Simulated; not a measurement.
# Br4Be2, PBE: a self-consistent calculation at fixed positions

Program: an electronic-structure code (development build), plane waves with its own PAW datasets. The cell is a known structure type with other elements put in, at an estimated volume. It was generated, and needn't be a real material.

## Input

Lengths are in Å, energies in eV and positions fractional. Keys for the starting density, mixing and convergence are left out.

```yaml
crystal:
  lattice:
    - [0.0, 0.0, 5.570583]
    - [5.632396, 0.0, 0.0]
    - [2.816198, 5.225819, -2.785292]
  atoms:
    - { symbol: Br, position: [0.11171, 0.09529, 0.22342] }
    - { symbol: Br, position: [0.88829, 0.90471, 0.77658] }
    - { symbol: Br, position: [0.38829, 0.31871, 0.77658] }
    - { symbol: Br, position: [0.61171, 0.68129, 0.22342] }
    - { symbol: Be, position: [0.25, 0.0, 0.0] }
    - { symbol: Be, position: [0.75, 0.0, 0.0] }
kpoints:
  mp_grid: { grid: [4, 4, 4], shift: [0.0, 0.0, 0.5] }
magnetization:
  spin_polarized: false
scf:
  occupations: { method: gaussian, width: 0.1108 }
  lower_state_search: "off"
hamiltonian:
  pseudopotentials: { kind: paw }
  xc: pbe
basis:
  ecutwfc: 420
```

## Result

- Free energy: -11324.3643 eV per cell, -1887.3940 eV per atom (its zero depends on the PAW datasets)
- Energy extrapolated to zero smearing: -11324.3643 eV per cell
- Valence electrons: 32
- k-points at the start of the run: 17
- Spin: not polarised

Electrons near each atom are the smooth valence density's integral over a sphere (radii in Å: Br 1.40, Be 1.31). The spheres may overlap, only waves up to 11 Å⁻¹ are summed, and the values aren't ionic charges.

| Atom | Electrons |
|---|---|
| Br 1 | 6.19 |
| Br 2 | 6.19 |
| Br 3 | 6.19 |
| Br 4 | 6.19 |
| Be 5 | 2.35 |
| Be 6 | 2.35 |

Long-wave Fourier components of the smooth valence density, as its integral over the cell times exp(-iG·r), in electrons:

| h k l | d, Å | Re | Im |
|---|---|---|---|
| 0 0 1 | 5.226 | 6.00 | 0.00 |
| 0 1 0 | 4.958 | 6.46 | 0.00 |
| 0 1 1 | 4.958 | 6.46 | 0.00 |
| 1 1 1 | 3.156 | -11.9 | 0.00 |
| 1 -1 0 | 3.156 | 11.9 | 0.00 |
| 1 1 -1 | 3.156 | 11.9 | 0.00 |
| 1 -1 -2 | 3.156 | -11.9 | 0.00 |
| 0 1 2 | 2.963 | -0.67 | 0.00 |
| 0 1 -1 | 2.963 | -0.67 | 0.00 |
| 0 2 1 | 2.816 | -7.54 | 0.00 |
| 2 0 -1 | 2.785 | 9.20 | 0.00 |
| 0 0 2 | 2.613 | -7.13 | 0.00 |
| 0 2 0 | 2.479 | -0.62 | 0.00 |
| 0 2 2 | 2.479 | -0.62 | 0.00 |

This state isn't known to be the ground state.
